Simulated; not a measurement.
# Cd2Si2Li4S8, a composed functional: a self-consistent calculation at fixed positions

Program: an electronic-structure code (development build), plane waves with its own PAW datasets. The cell is a known structure type with other elements put in, at an estimated volume. It was generated, and needn't be a real material.

## Input

Lengths are in Å, energies in eV and positions fractional. Keys for the starting density, mixing and convergence are left out.

```yaml
crystal:
  lattice:
    - [7.603702, 0.0, 0.0]
    - [0.0, 6.731439, 0.0]
    - [0.0, 0.0, 6.258751]
  atoms:
    - { symbol: Cd, position: [0.0, 0.85255, 0.37172] }
    - { symbol: Cd, position: [0.5, 0.14745, 0.87172] }
    - { symbol: Si, position: [0.5, 0.82613, 0.37507] }
    - { symbol: Si, position: [0.0, 0.17387, 0.87507] }
    - { symbol: Li, position: [0.7546, 0.6689, 0.877] }
    - { symbol: Li, position: [0.7454, 0.3311, 0.377] }
    - { symbol: Li, position: [0.2454, 0.6689, 0.877] }
    - { symbol: Li, position: [0.2546, 0.3311, 0.377] }
    - { symbol: S, position: [0.0, 0.86589, 0.77174] }
    - { symbol: S, position: [0.5, 0.13411, 0.27174] }
    - { symbol: S, position: [0.72929, 0.66872, 0.25376] }
    - { symbol: S, position: [0.77071, 0.33128, 0.75376] }
    - { symbol: S, position: [0.27071, 0.66872, 0.25376] }
    - { symbol: S, position: [0.22929, 0.33128, 0.75376] }
    - { symbol: S, position: [0.5, 0.80719, 0.72108] }
    - { symbol: S, position: [0.0, 0.19281, 0.22108] }
kpoints:
  mp_grid: { grid: [3, 3, 3], shift: [0.5, 0.0, 0.5] }
magnetization:
  spin_polarized: false
scf:
  occupations: { method: fermi_dirac, width: 0.0218 }
  lower_state_search: "off"
hamiltonian:
  pseudopotentials: { kind: paw }
  xc: { exchange: { slater: 0.67, b88: 0.33 }, correlation: lyp }
basis:
  ecutwfc: 420
```

## Result

- Free energy: -25268.5368 eV per cell, -1579.2835 eV per atom (its zero depends on the PAW datasets)
- Energy extrapolated to zero smearing: -25268.5368 eV per cell
- Valence electrons: 108
- k-points at the start of the run: 8
- Spin: not polarised

Electrons near each atom are the smooth valence density's integral over a sphere (radii in Å: Cd 1.40, Si 1.40, Li 1.40, S 1.32). The spheres may overlap, only waves up to 11 Å⁻¹ are summed, and the values aren't ionic charges.

| Atom | Electrons |
|---|---|
| Cd 1 | 18.83 |
| Cd 2 | 18.83 |
| Si 3 | 3.85 |
| Si 4 | 3.85 |
| Li 5 | 3.03 |
| Li 6 | 3.03 |
| Li 7 | 3.03 |
| Li 8 | 3.03 |
| S 9 | 5.42 |
| S 10 | 5.42 |
| S 11 | 5.41 |
| S 12 | 5.41 |
| S 13 | 5.41 |
| S 14 | 5.41 |
| S 15 | 5.44 |
| S 16 | 5.44 |

Long-wave Fourier components of the smooth valence density, as its integral over the cell times exp(-iG·r), in electrons:

| h k l | d, Å | Re | Im |
|---|---|---|---|
| 0 1 0 | 6.731 | 20.0 | 0.00 |
| 1 1 0 | 5.040 | 0.00 | 19.4 |
| 1 -1 0 | 5.040 | 0.00 | -19.4 |
| 1 0 1 | 4.832 | -17.0 | -18.4 |
| 1 0 -1 | 4.832 | -17.0 | 18.4 |
| 0 1 1 | 4.584 | 16.8 | -16.2 |
| 0 1 -1 | 4.584 | -16.8 | -16.2 |
| 1 1 1 | 3.925 | -10.7 | -11.0 |
| 1 1 -1 | 3.925 | -10.7 | 11.0 |
| 1 -1 1 | 3.925 | -10.7 | -11.0 |
| 1 -1 -1 | 3.925 | -10.7 | 11.0 |
| 2 0 0 | 3.802 | 25.6 | 0.00 |
| 0 2 0 | 3.366 | -25.8 | 0.00 |
| 2 1 0 | 3.310 | 34.2 | 0.00 |

This state isn't known to be the ground state.
